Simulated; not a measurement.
# PdRb2Br6, r2SCAN with spin-orbit coupling: a self-consistent calculation at fixed positions

Program: an electronic-structure code (development build), plane waves with its own PAW datasets. The cell is strained, with displaced atoms. It was generated, and needn't be a real material.

## Input

Lengths are in Å, energies in eV and positions fractional. Keys for the starting density, mixing and convergence are left out.

```yaml
crystal:
  lattice:
    - [-0.072564, 4.76134, 5.105551]
    - [5.012245, 0.112083, 4.920904]
    - [5.276915, 4.841363, -0.152587]
  atoms:
    - { symbol: Pd, position: [0.998379, 0.984142, 0.002553] }
    - { symbol: Rb, position: [0.243602, 0.256978, 0.250486] }
    - { symbol: Rb, position: [0.752672, 0.749803, 0.744633] }
    - { symbol: Br, position: [0.75082, 0.249972, 0.265474] }
    - { symbol: Br, position: [0.24949, 0.740604, 0.249865] }
    - { symbol: Br, position: [0.246249, 0.752826, 0.763268] }
    - { symbol: Br, position: [0.759563, 0.246685, 0.753092] }
    - { symbol: Br, position: [0.240593, 0.246116, 0.751539] }
    - { symbol: Br, position: [0.74579, 0.749584, 0.242235] }
kpoints:
  mp_grid: { grid: [3, 3, 3], shift: [0.5, 0.0, 0.0] }
magnetization:
  noncollinear: true
  spin_orbit: true
scf:
  occupations: { method: cold, width: 0.2325 }
hamiltonian:
  pseudopotentials: { kind: paw_fr }
  xc: r2scan
basis:
  ecutwfc: 500
```

## Result

- Free energy: -30272.3914 eV per cell, -3363.5990 eV per atom (its zero depends on the PAW datasets)
- Energy extrapolated to zero smearing: -30272.4160 eV per cell
- Valence electrons: 78
- k-points at the start of the run: 14
- Spin: spinor wavefunctions, with every site's spin moment under 0.01 μB

Electrons near each atom are the smooth valence density's integral over a sphere (radii in Å: Pd 1.40, Rb 1.40, Br 1.40). The spheres may overlap, only waves up to 11 Å⁻¹ are summed, and the values aren't ionic charges.

| Atom | Electrons |
|---|---|
| Pd 1 | 17.43 |
| Rb 2 | 7.47 |
| Rb 3 | 7.47 |
| Br 4 | 6.04 |
| Br 5 | 6.17 |
| Br 6 | 6.11 |
| Br 7 | 6.20 |
| Br 8 | 6.07 |
| Br 9 | 6.10 |

Long-wave Fourier components of the smooth valence density, as its integral over the cell times exp(-iG·r), in electrons:

| h k l | d, Å | Re | Im |
|---|---|---|---|
| 0 0 1 | 5.947 | 15.9 | -0.28 |
| 1 0 0 | 5.820 | 16.8 | 0.19 |
| 1 1 1 | 5.732 | 16.3 | 1.42 |
| 0 1 0 | 5.557 | 15.2 | 1.49 |
| 0 1 1 | 5.169 | 12.3 | 3.06 |
| 1 1 0 | 5.081 | 12.1 | 1.34 |
| 1 0 1 | 4.743 | 11.8 | -0.24 |
| 1 0 -1 | 3.749 | 15.7 | -0.82 |
| 1 1 2 | 3.565 | 15.4 | 3.33 |
| 1 2 1 | 3.510 | 15.0 | 2.70 |
| 2 1 1 | 3.482 | 15.1 | 0.26 |
| 0 1 -1 | 3.453 | 15.0 | 1.38 |
| 1 -1 0 | 3.429 | 15.0 | -0.25 |
| 0 1 2 | 3.178 | 13.1 | 0.86 |

This state isn't known to be the ground state.
